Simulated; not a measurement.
# MnLi8O6, a composed functional: a self-consistent calculation at fixed positions

Program: an electronic-structure code (development build), plane waves with its own PAW datasets. The cell is a known structure type with other elements put in, at an estimated volume. It was generated, and needn't be a real material.

## Input

Lengths are in Å, energies in eV and positions fractional. Keys for the starting density, mixing and convergence are left out.

```yaml
crystal:
  lattice:
    - [2.68452822, 4.64973624, 0.0]
    - [-2.68452822, 4.64973624, 0.0]
    - [0.0, -3.0998245, 5.00057287]
  atoms:
    - { symbol: Mn, position: [0.0, 0.0, 0.0] }
    - { symbol: Li, position: [0.44, 0.11, 0.33] }
    - { symbol: Li, position: [0.78, 0.44, 0.33] }
    - { symbol: Li, position: [0.11, 0.78, 0.33] }
    - { symbol: Li, position: [0.56, 0.89, 0.67] }
    - { symbol: Li, position: [0.22, 0.56, 0.67] }
    - { symbol: Li, position: [0.89, 0.22, 0.67] }
    - { symbol: Li, position: [0.33, 0.33, 0.99] }
    - { symbol: Li, position: [0.67, 0.67, 0.01] }
    - { symbol: O, position: [0.393, 0.773, 0.249] }
    - { symbol: O, position: [0.083, 0.393, 0.249] }
    - { symbol: O, position: [0.773, 0.083, 0.249] }
    - { symbol: O, position: [0.607, 0.227, 0.751] }
    - { symbol: O, position: [0.917, 0.607, 0.751] }
    - { symbol: O, position: [0.227, 0.917, 0.751] }
kpoints:
  mp_grid: { grid: [4, 4, 4], shift: [0.0, 0.0, 0.0] }
magnetization:
  spin_polarized: false
scf:
  occupations: { method: tetrahedron }
  lower_state_search: "off"
hamiltonian:
  pseudopotentials: { kind: paw }
  xc: { exchange: rpw86, correlation: lyp }
basis:
  ecutwfc: 420
```

## Result

- Free energy: -9029.9062 eV per cell, -601.9937 eV per atom (its zero depends on the PAW datasets)
- Valence electrons: 75
- k-points at the start of the run: 14
- Spin: not polarised

Electrons near each atom are the smooth valence density's integral over a sphere (radii in Å: Mn 1.40, Li 1.40, O 0.95). The spheres may overlap, only waves up to 11 Å⁻¹ are summed, and the values aren't ionic charges.

| Atom | Electrons |
|---|---|
| Mn 1 | 14.76 |
| Li 2 | 4.55 |
| Li 3 | 4.55 |
| Li 4 | 4.55 |
| Li 5 | 4.55 |
| Li 6 | 4.55 |
| Li 7 | 4.55 |
| Li 8 | 3.06 |
| Li 9 | 3.06 |
| O 10 | 5.70 |
| O 11 | 5.70 |
| O 12 | 5.70 |
| O 13 | 5.70 |
| O 14 | 5.70 |
| O 15 | 5.70 |

Long-wave Fourier components of the smooth valence density, as its integral over the cell times exp(-iG·r), in electrons:

| h k l | d, Å | Re | Im |
|---|---|---|---|
| 0 0 1 | 5.001 | 10.7 | 0.00 |
| 0 1 0 | 4.441 | 12.7 | 0.00 |
| 1 1 -1 | 4.441 | 12.7 | 0.00 |
| 1 0 0 | 4.441 | 12.7 | 0.00 |
| 0 1 -1 | 3.952 | 10.8 | 0.00 |
| 1 1 0 | 3.952 | 10.8 | 0.00 |
| 1 0 -1 | 3.952 | 10.8 | 0.00 |
| 0 1 1 | 2.919 | 7.17 | 0.00 |
| 1 0 1 | 2.919 | 7.17 | 0.00 |
| 1 1 -2 | 2.919 | 7.17 | 0.00 |
| 1 2 -1 | 2.684 | -4.68 | 0.00 |
| 1 -1 0 | 2.684 | -4.68 | 0.00 |
| 2 1 -1 | 2.684 | -4.68 | 0.00 |
| 0 1 -2 | 2.521 | 5.19 | 0.00 |

This state isn't known to be the ground state.
